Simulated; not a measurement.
# O4Zr2, a composed functional: a self-consistent calculation at fixed positions

Program: an electronic-structure code (development build), plane waves with its own PAW datasets. The cell is strained, with displaced atoms. It was generated, and needn't be a real material.

## Input

Lengths are in Å, energies in eV and positions fractional. Keys for the starting density, mixing and convergence are left out.

```yaml
crystal:
  lattice:
    - [3.52916472, 0.00027933, -0.00026231]
    - [0.00027933, 3.52901086, -0.00029767]
    - [-0.00037844, -0.00042947, 5.09147589]
  atoms:
    - { symbol: O, position: [0.01817879, 0.51240476, 0.04720815] }
    - { symbol: O, position: [0.98046309, 0.48594901, 0.56149604] }
    - { symbol: O, position: [0.49264093, 0.98714821, 0.46196481] }
    - { symbol: O, position: [0.51078932, 0.98986246, 0.96156555] }
    - { symbol: Zr, position: [0.9833209, 0.98764334, 0.00565179] }
    - { symbol: Zr, position: [0.51458296, 0.50016432, 0.51154915] }
kpoints:
  mp_grid: { grid: [3, 3, 2], shift: [0, 0, 0] }
magnetization:
  spin_polarized: false
scf:
  occupations: { method: fermi_dirac }
hamiltonian:
  pseudopotentials: { kind: paw }
  xc:
    exchange: pbe
    correlation: pbe
    exx: { coeff: 0.226, omega: 0.277 }
basis:
  ecutwfc: 420
```

## Result

The hybrid ran on the mesh above. Its free energy and density were then corrected to a 5×5×4 mesh, by adding the change that a PBE run showed between the two meshes.

- Free energy: -10638.9452 eV per cell, -1773.1575 eV per atom (its zero depends on the PAW datasets)
- Valence electrons: 48
- k-points at the start of the run: 10
- Spin: not polarised

Electrons near each atom are the smooth valence density's integral over a sphere (radii in Å: O 0.95, Zr 1.40). The spheres may overlap, only waves up to 11 Å⁻¹ are summed, and the values aren't ionic charges.

| Atom | Electrons |
|---|---|
| O 1 | 6.14 |
| O 2 | 6.16 |
| O 3 | 6.12 |
| O 4 | 6.15 |
| Zr 5 | 12.50 |
| Zr 6 | 12.45 |

Long-wave Fourier components of the smooth valence density, as its integral over the cell times exp(-iG·r), in electrons:

| h k l | d, Å | Re | Im |
|---|---|---|---|
| 0 0 1 | 5.091 | 0.20 | 0.81 |
| 1 0 0 | 3.529 | -0.07 | 1.52 |
| 0 1 0 | 3.529 | 0.00 | 1.23 |
| 1 0 -1 | 2.901 | 12.1 | -0.17 |
| 0 1 -1 | 2.901 | 11.0 | 2.04 |
| 1 0 1 | 2.900 | 11.0 | -0.68 |
| 0 1 1 | 2.900 | 11.6 | 0.08 |
| 0 0 2 | 2.546 | 23.7 | -2.46 |
| 1 1 0 | 2.496 | -6.64 | -0.15 |
| 1 -1 0 | 2.495 | -6.73 | 0.38 |
| 1 1 -1 | 2.241 | -0.62 | 3.07 |
| 1 1 1 | 2.241 | 0.24 | 2.76 |
| 1 -1 1 | 2.241 | -0.02 | 0.89 |
| 1 -1 -1 | 2.241 | -0.09 | 1.20 |

This state isn't known to be the ground state.
